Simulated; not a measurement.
# GaP2F8Cs, LDA with spin-orbit coupling: a self-consistent calculation at fixed positions

Program: an electronic-structure code (development build), plane waves with its own PAW datasets. The cell is a known structure type with other elements put in, then strained and with its atoms displaced. It was generated, and needn't be a real material.

## Input

Lengths are in Å, energies in eV and positions fractional. Keys for the starting density, mixing and convergence are left out.

```yaml
crystal:
  lattice:
    - [5.002197, 0.086554, 0.070573]
    - [-2.42614, 4.267946, -0.037043]
    - [0.134955, -0.003878, 9.382021]
  atoms:
    - { symbol: Ga, position: [0.021728, 0.019331, 0.495251] }
    - { symbol: P, position: [0.315216, 0.63869, 0.697399] }
    - { symbol: P, position: [0.627377, 0.292948, 0.341709] }
    - { symbol: F, position: [0.356676, 0.6638, 0.865782] }
    - { symbol: F, position: [0.69901, 0.297375, 0.144876] }
    - { symbol: F, position: [0.360028, 0.031009, 0.38251] }
    - { symbol: F, position: [0.955411, 0.246625, 0.381599] }
    - { symbol: F, position: [0.695202, 0.657722, 0.390778] }
    - { symbol: F, position: [0.680129, 0.965696, 0.604237] }
    - { symbol: F, position: [0.070684, 0.693299, 0.627829] }
    - { symbol: F, position: [0.274766, 0.368884, 0.629496] }
    - { symbol: Cs, position: [0.995457, 0.003809, 0.9889] }
kpoints:
  mp_grid: { grid: [4, 4, 2], shift: [0.5, 0.0, 0.5] }
magnetization:
  noncollinear: true
  spin_orbit: true
scf:
  occupations: { method: fermi_dirac }
hamiltonian:
  pseudopotentials: { kind: paw_fr }
  xc: lda
basis:
  ecutwfc: 420
```

## Result

- Free energy: -17007.8697 eV per cell, -1417.3225 eV per atom (its zero depends on the PAW datasets)
- Energy extrapolated to zero smearing: -17007.8120 eV per cell
- Valence electrons: 88
- k-points at the start of the run: 16
- Spin: spinor wavefunctions, with every site's spin moment under 0.01 μB

Electrons near each atom are the smooth valence density's integral over a sphere (radii in Å: Ga 1.40, P 1.39, F 0.96, Cs 1.40). The spheres may overlap, only waves up to 11 Å⁻¹ are summed, and the values aren't ionic charges.

| Atom | Electrons |
|---|---|
| Ga 1 | 13.56 |
| P 2 | 9.83 |
| P 3 | 8.15 |
| F 4 | 6.80 |
| F 5 | 6.67 |
| F 6 | 7.02 |
| F 7 | 6.86 |
| F 8 | 6.79 |
| F 9 | 6.75 |
| F 10 | 6.87 |
| F 11 | 7.02 |
| Cs 12 | 6.66 |

Long-wave Fourier components of the smooth valence density, as its integral over the cell times exp(-iG·r), in electrons:

| h k l | d, Å | Re | Im |
|---|---|---|---|
| 0 0 1 | 9.379 | -29.7 | 0.83 |
| 0 0 2 | 4.690 | 13.7 | 2.37 |
| 1 0 0 | 4.391 | 8.58 | -0.86 |
| 0 1 0 | 4.309 | 10.5 | -2.18 |
| 1 -1 0 | 4.260 | 6.38 | 6.67 |
| 1 0 1 | 4.014 | 7.40 | 1.71 |
| 1 0 -1 | 3.940 | -25.1 | 0.12 |
| 0 1 -1 | 3.918 | 5.49 | 5.50 |
| 1 -1 1 | 3.916 | -24.2 | 0.26 |
| 0 1 1 | 3.913 | -26.0 | -3.31 |
| 1 -1 -1 | 3.843 | 4.50 | -2.08 |
| 1 0 2 | 3.245 | 15.9 | -1.99 |
| 1 -1 2 | 3.193 | 14.5 | 5.68 |
| 0 1 -2 | 3.175 | 19.2 | -2.91 |

This state isn't known to be the ground state.
